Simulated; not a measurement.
# Ba2MoBr6, r2SCAN with spin-orbit coupling: a self-consistent calculation at fixed positions

Program: an electronic-structure code (development build), plane waves with its own PAW datasets. The cell is a known structure type with other elements put in, at an estimated volume. It was generated, and needn't be a real material.

## Input

Lengths are in Å, energies in eV and positions fractional. Keys for the starting density, mixing and convergence are left out.

```yaml
crystal:
  lattice:
    - [0.0, 5.176376, 5.176376]
    - [5.176376, 0.0, 5.176376]
    - [5.176376, 5.176376, 0.0]
  atoms:
    - { symbol: Ba, position: [0.25, 0.25, 0.25] }
    - { symbol: Ba, position: [0.75, 0.75, 0.75] }
    - { symbol: Mo, position: [0.0, 0.0, 0.0] }
    - { symbol: Br, position: [0.2306, 0.7694, 0.2306] }
    - { symbol: Br, position: [0.2306, 0.7694, 0.7694] }
    - { symbol: Br, position: [0.7694, 0.2306, 0.7694] }
    - { symbol: Br, position: [0.7694, 0.2306, 0.2306] }
    - { symbol: Br, position: [0.2306, 0.2306, 0.7694] }
    - { symbol: Br, position: [0.7694, 0.7694, 0.2306] }
kpoints:
  mp_grid: { grid: [3, 3, 3], shift: [0.0, 0.0, 0.0] }
magnetization:
  noncollinear: true
  spin_orbit: true
scf:
  occupations: { method: fermi_dirac }
hamiltonian:
  pseudopotentials: { kind: paw_fr }
  xc: r2scan
basis:
  ecutwfc: 500
```

## Result

- Free energy: -33613.3649 eV per cell, -3734.8183 eV per atom (its zero depends on the PAW datasets)
- Energy extrapolated to zero smearing: -33613.2463 eV per cell
- Valence electrons: 76
- k-points at the start of the run: 4
- Spin: spinor wavefunctions, with every site's spin moment under 0.01 μB

Electrons near each atom are the smooth valence density's integral over a sphere (radii in Å: Ba 1.40, Mo 1.40, Br 1.40). The spheres may overlap, only waves up to 11 Å⁻¹ are summed, and the values aren't ionic charges.

| Atom | Electrons |
|---|---|
| Ba 1 | 7.25 |
| Ba 2 | 7.25 |
| Mo 3 | 13.28 |
| Br 4 | 6.27 |
| Br 5 | 6.27 |
| Br 6 | 6.27 |
| Br 7 | 6.27 |
| Br 8 | 6.27 |
| Br 9 | 6.27 |

Long-wave Fourier components of the smooth valence density, as its integral over the cell times exp(-iG·r), in electrons:

| h k l | d, Å | Re | Im |
|---|---|---|---|
| 0 0 1 | 5.977 | 15.9 | 0.00 |
| 0 1 0 | 5.977 | 15.9 | 0.00 |
| 1 0 0 | 5.977 | 15.9 | 0.00 |
| 1 1 1 | 5.977 | 15.9 | 0.00 |
| 0 1 1 | 5.176 | 9.32 | 0.00 |
| 1 0 1 | 5.176 | 9.32 | 0.00 |
| 1 1 0 | 5.176 | 9.32 | 0.00 |
| 0 1 -1 | 3.660 | 11.0 | 0.00 |
| 1 0 -1 | 3.660 | 11.0 | 0.00 |
| 1 1 2 | 3.660 | 11.0 | 0.00 |
| 1 2 1 | 3.660 | 11.0 | 0.00 |
| 1 -1 0 | 3.660 | 11.0 | 0.00 |
| 2 1 1 | 3.660 | 11.0 | 0.00 |
| 0 1 2 | 3.122 | 7.41 | 0.00 |

A later search on this cell and these settings reached a state 55 meV per atom lower, so the state above isn't the ground state.
